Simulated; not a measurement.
# PdLa3, PBE: a self-consistent calculation at fixed positions

Program: an electronic-structure code (development build), plane waves with its own PAW datasets. The cell is a known structure type with other elements put in, at an estimated volume. It was generated, and needn't be a real material.

## Input

Lengths are in Å, energies in eV and positions fractional. Keys for the starting density, mixing and convergence are left out.

```yaml
crystal:
  lattice:
    - [4.895691, 0.0, 0.0]
    - [0.0, 4.895691, 0.0]
    - [0.0, 0.0, 4.895691]
  atoms:
    - { symbol: Pd, position: [0.0, 0.0, 0.0] }
    - { symbol: La, position: [0.0, 0.5, 0.5] }
    - { symbol: La, position: [0.5, 0.0, 0.5] }
    - { symbol: La, position: [0.5, 0.5, 0.0] }
kpoints:
  mp_grid: { grid: [4, 4, 4], shift: [0.0, 0.0, 0.0] }
magnetization:
  spin_polarized: false
scf:
  occupations: { method: fermi_dirac }
  lower_state_search: "off"
hamiltonian:
  pseudopotentials: { kind: paw }
  xc: pbe
basis:
  ecutwfc: 420
```

## Result

- Free energy: -25723.7813 eV per cell, -6430.9453 eV per atom (its zero depends on the PAW datasets)
- Energy extrapolated to zero smearing: -25723.6797 eV per cell
- Valence electrons: 51
- k-points at the start of the run: 10
- Spin: not polarised

Electrons near each atom are the smooth valence density's integral over a sphere (radii in Å: Pd 1.40, La 1.40). The spheres may overlap, only waves up to 11 Å⁻¹ are summed, and the values aren't ionic charges.

| Atom | Electrons |
|---|---|
| Pd 1 | 17.12 |
| La 2 | 8.34 |
| La 3 | 8.34 |
| La 4 | 8.34 |

Long-wave Fourier components of the smooth valence density, as its integral over the cell times exp(-iG·r), in electrons:

| h k l | d, Å | Re | Im |
|---|---|---|---|
| 0 0 1 | 4.896 | 7.96 | 0.00 |
| 0 1 0 | 4.896 | 7.96 | 0.00 |
| 1 0 0 | 4.896 | 7.96 | 0.00 |
| 0 1 1 | 3.462 | 8.05 | 0.00 |
| 0 1 -1 | 3.462 | 8.05 | 0.00 |
| 1 0 1 | 3.462 | 8.05 | 0.00 |
| 1 0 -1 | 3.462 | 8.05 | 0.00 |
| 1 1 0 | 3.462 | 8.05 | 0.00 |
| 1 -1 0 | 3.462 | 8.05 | 0.00 |
| 1 1 1 | 2.826 | 21.7 | 0.00 |
| 1 1 -1 | 2.826 | 21.7 | 0.00 |
| 1 -1 1 | 2.826 | 21.7 | 0.00 |
| 1 -1 -1 | 2.826 | 21.7 | 0.00 |
| 0 0 2 | 2.448 | 17.3 | 0.00 |

This state isn't known to be the ground state.
